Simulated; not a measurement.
# Os2In4, PBE: a self-consistent calculation at fixed positions

Program: an electronic-structure code (development build), plane waves with its own PAW datasets. The cell is a known structure type with other elements put in, at an estimated volume. It was generated, and needn't be a real material.

## Input

Lengths are in Å, energies in eV and positions fractional. Keys for the starting density, mixing and convergence are left out.

```yaml
crystal:
  lattice:
    - [5.75980745, 0.0, 0.0]
    - [0.0, 6.58841488, 0.0]
    - [0.0, 0.0, 3.20661004]
  atoms:
    - { symbol: Os, position: [0.0, 0.0, 0.0] }
    - { symbol: Os, position: [0.5, 0.5, 0.5] }
    - { symbol: In, position: [0.1701, 0.3671, 0.0] }
    - { symbol: In, position: [0.8299, 0.6329, 0.0] }
    - { symbol: In, position: [0.6701, 0.1329, 0.5] }
    - { symbol: In, position: [0.3299, 0.8671, 0.5] }
kpoints:
  mp_grid: { grid: [3, 3, 6], shift: [0.0, 0.0, 0.5] }
magnetization:
  spin_polarized: false
scf:
  occupations: { method: fermi_dirac, width: 0.0422 }
  lower_state_search: "off"
hamiltonian:
  pseudopotentials: { kind: paw }
  xc: pbe
basis:
  ecutwfc: 420
```

## Result

- Free energy: -45155.0277 eV per cell, -7525.8379 eV per atom (its zero depends on the PAW datasets)
- Energy extrapolated to zero smearing: -45155.0061 eV per cell
- Valence electrons: 84
- k-points at the start of the run: 12
- Spin: not polarised

Electrons near each atom are the smooth valence density's integral over a sphere (radii in Å: Os 1.40, In 1.40). The spheres may overlap, only waves up to 11 Å⁻¹ are summed, and the values aren't ionic charges.

| Atom | Electrons |
|---|---|
| Os 1 | 14.98 |
| Os 2 | 14.98 |
| In 3 | 11.73 |
| In 4 | 11.73 |
| In 5 | 11.73 |
| In 6 | 11.73 |

Long-wave Fourier components of the smooth valence density, as its integral over the cell times exp(-iG·r), in electrons:

| h k l | d, Å | Re | Im |
|---|---|---|---|
| 1 1 0 | 4.336 | 11.8 | 0.00 |
| 1 -1 0 | 4.336 | 11.8 | 0.00 |
| 0 2 0 | 3.294 | 16.7 | 0.00 |
| 0 1 1 | 2.883 | -2.04 | 0.00 |
| 0 1 -1 | 2.883 | -2.04 | 0.00 |
| 2 0 0 | 2.880 | 1.81 | 0.00 |
| 1 2 0 | 2.860 | 25.1 | 0.00 |
| 1 -2 0 | 2.860 | -25.1 | 0.00 |
| 1 0 1 | 2.802 | 30.6 | 0.00 |
| 1 0 -1 | 2.802 | 30.6 | 0.00 |
| 2 1 0 | 2.639 | -16.7 | 0.00 |
| 2 -1 0 | 2.639 | 16.7 | 0.00 |
| 1 1 1 | 2.578 | -16.8 | 0.00 |
| 1 1 -1 | 2.578 | -16.8 | 0.00 |

This state isn't known to be the ground state.
